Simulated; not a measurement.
# F6PtMn, r2SCAN: a self-consistent calculation at fixed positions

Program: an electronic-structure code (development build), plane waves with its own PAW datasets. The cell is strained, with displaced atoms. It was generated, and needn't be a real material.

## Input

Lengths are in Å, energies in eV and positions fractional. Keys for the starting density, mixing and convergence are left out.

```yaml
crystal:
  lattice:
    - [4.953822, 0.021374, -0.028046]
    - [-2.458401, 4.467332, -0.000814]
    - [-0.038476, -3.001308, 4.650506]
  atoms:
    - { symbol: F, position: [0.254747, 0.934646, 0.788352] }
    - { symbol: F, position: [0.898286, 0.13177, 0.75303] }
    - { symbol: F, position: [0.647577, 0.542567, 0.773657] }
    - { symbol: F, position: [0.770282, 0.122626, 0.244485] }
    - { symbol: F, position: [0.134709, 0.907734, 0.23631] }
    - { symbol: F, position: [0.364234, 0.48829, 0.258422] }
    - { symbol: Pt, position: [0.997164, 0.979429, 0.996696] }
    - { symbol: Mn, position: [0.497747, 0.009708, 0.512159] }
kpoints:
  mp_grid: { grid: [4, 5, 4], shift: [0.5, 0.0, 0.0] }
magnetization:
  spin_polarized: false
scf:
  occupations: { method: gaussian, width: 0.0274 }
  lower_state_search: "off"
hamiltonian:
  pseudopotentials: { kind: paw }
  xc: r2scan
basis:
  ecutwfc: 500
```

## Result

- Free energy: -21292.6016 eV per cell, -2661.5752 eV per atom (its zero depends on the PAW datasets)
- Energy extrapolated to zero smearing: -21292.5975 eV per cell
- Valence electrons: 75
- k-points at the start of the run: 40
- Spin: not polarised

Electrons near each atom are the smooth valence density's integral over a sphere (radii in Å: F 0.96, Pt 1.40, Mn 1.40). The spheres may overlap, only waves up to 11 Å⁻¹ are summed, and the values aren't ionic charges.

| Atom | Electrons |
|---|---|
| F 1 | 6.91 |
| F 2 | 6.74 |
| F 3 | 6.87 |
| F 4 | 6.79 |
| F 5 | 6.92 |
| F 6 | 6.74 |
| Pt 7 | 18.69 |
| Mn 8 | 14.37 |

Long-wave Fourier components of the smooth valence density, as its integral over the cell times exp(-iG·r), in electrons:

| h k l | d, Å | Re | Im |
|---|---|---|---|
| 0 0 1 | 4.640 | 4.56 | 0.97 |
| 0 1 -1 | 4.271 | 3.60 | 1.75 |
| 1 0 0 | 4.137 | 3.13 | -0.61 |
| 1 -1 0 | 4.133 | 5.66 | -2.31 |
| 0 1 0 | 3.755 | 30.8 | -0.90 |
| 1 0 -1 | 3.711 | 29.3 | 0.08 |
| 1 -1 1 | 3.659 | 29.3 | -2.12 |
| 0 1 -2 | 2.757 | 14.7 | 4.30 |
| 1 -1 -1 | 2.719 | 13.8 | -2.90 |
| 1 0 1 | 2.700 | 14.6 | -0.47 |
| 1 1 -1 | 2.566 | 3.82 | 2.57 |
| 1 -2 1 | 2.547 | 6.96 | -2.71 |
| 2 -1 0 | 2.477 | 4.01 | 0.28 |
| 1 0 -2 | 2.359 | -3.03 | 0.08 |

This state isn't known to be the ground state.
